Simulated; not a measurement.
# ZnPb2, PBE: a self-consistent calculation at fixed positions

Program: an electronic-structure code (development build), plane waves with its own PAW datasets. The cell is a known structure type with other elements put in, at an estimated volume. It was generated, and needn't be a real material.

## Input

Lengths are in Å, energies in eV and positions fractional. Keys for the starting density, mixing and convergence are left out.

```yaml
crystal:
  lattice:
    - [3.879061, 0.0, 0.0]
    - [-1.939531, 3.359367, 0.0]
    - [-1.939531, 1.119789, 6.541165]
  atoms:
    - { symbol: Zn, position: [0.0, 0.0, 0.0] }
    - { symbol: Pb, position: [0.25, 0.75, 0.75] }
    - { symbol: Pb, position: [0.75, 0.25, 0.25] }
kpoints:
  mp_grid: { grid: [5, 5, 3], shift: [0.0, 0.0, 0.0] }
magnetization:
  spin_polarized: false
scf:
  occupations: { method: methfessel_paxton, width: 0.0164 }
  lower_state_search: "off"
hamiltonian:
  pseudopotentials: { kind: paw }
  xc: pbe
basis:
  ecutwfc: 420
```

## Result

- Free energy: -27130.9754 eV per cell, -9043.6585 eV per atom (its zero depends on the PAW datasets)
- Energy extrapolated to zero smearing: -27130.9754 eV per cell
- Valence electrons: 40
- k-points at the start of the run: 24
- Spin: not polarised

Electrons near each atom are the smooth valence density's integral over a sphere (radii in Å: Zn 1.40, Pb 1.40). The spheres may overlap, only waves up to 11 Å⁻¹ are summed, and the values aren't ionic charges.

| Atom | Electrons |
|---|---|
| Zn 1 | 11.37 |
| Pb 2 | 11.99 |
| Pb 3 | 11.99 |

Long-wave Fourier components of the smooth valence density, as its integral over the cell times exp(-iG·r), in electrons:

| h k l | d, Å | Re | Im |
|---|---|---|---|
| 0 0 1 | 6.541 | 11.0 | 0.00 |
| 0 1 0 | 3.311 | 8.88 | 0.00 |
| 1 -1 -1 | 3.311 | 8.88 | 0.00 |
| 1 0 0 | 3.311 | 8.88 | 0.00 |
| 0 0 2 | 3.271 | -7.37 | 0.00 |
| 0 1 1 | 3.178 | -7.11 | 0.00 |
| 1 -1 0 | 3.178 | -7.11 | 0.00 |
| 1 0 -1 | 3.178 | -7.11 | 0.00 |
| 0 1 -1 | 2.772 | 21.6 | 0.00 |
| 1 -1 -2 | 2.772 | 21.7 | 0.00 |
| 1 0 1 | 2.772 | 21.6 | 0.00 |
| 1 -1 1 | 2.552 | 7.59 | 0.00 |
| 0 1 2 | 2.552 | 7.62 | 0.00 |
| 1 0 -2 | 2.552 | 7.62 | 0.00 |

This state isn't known to be the ground state.
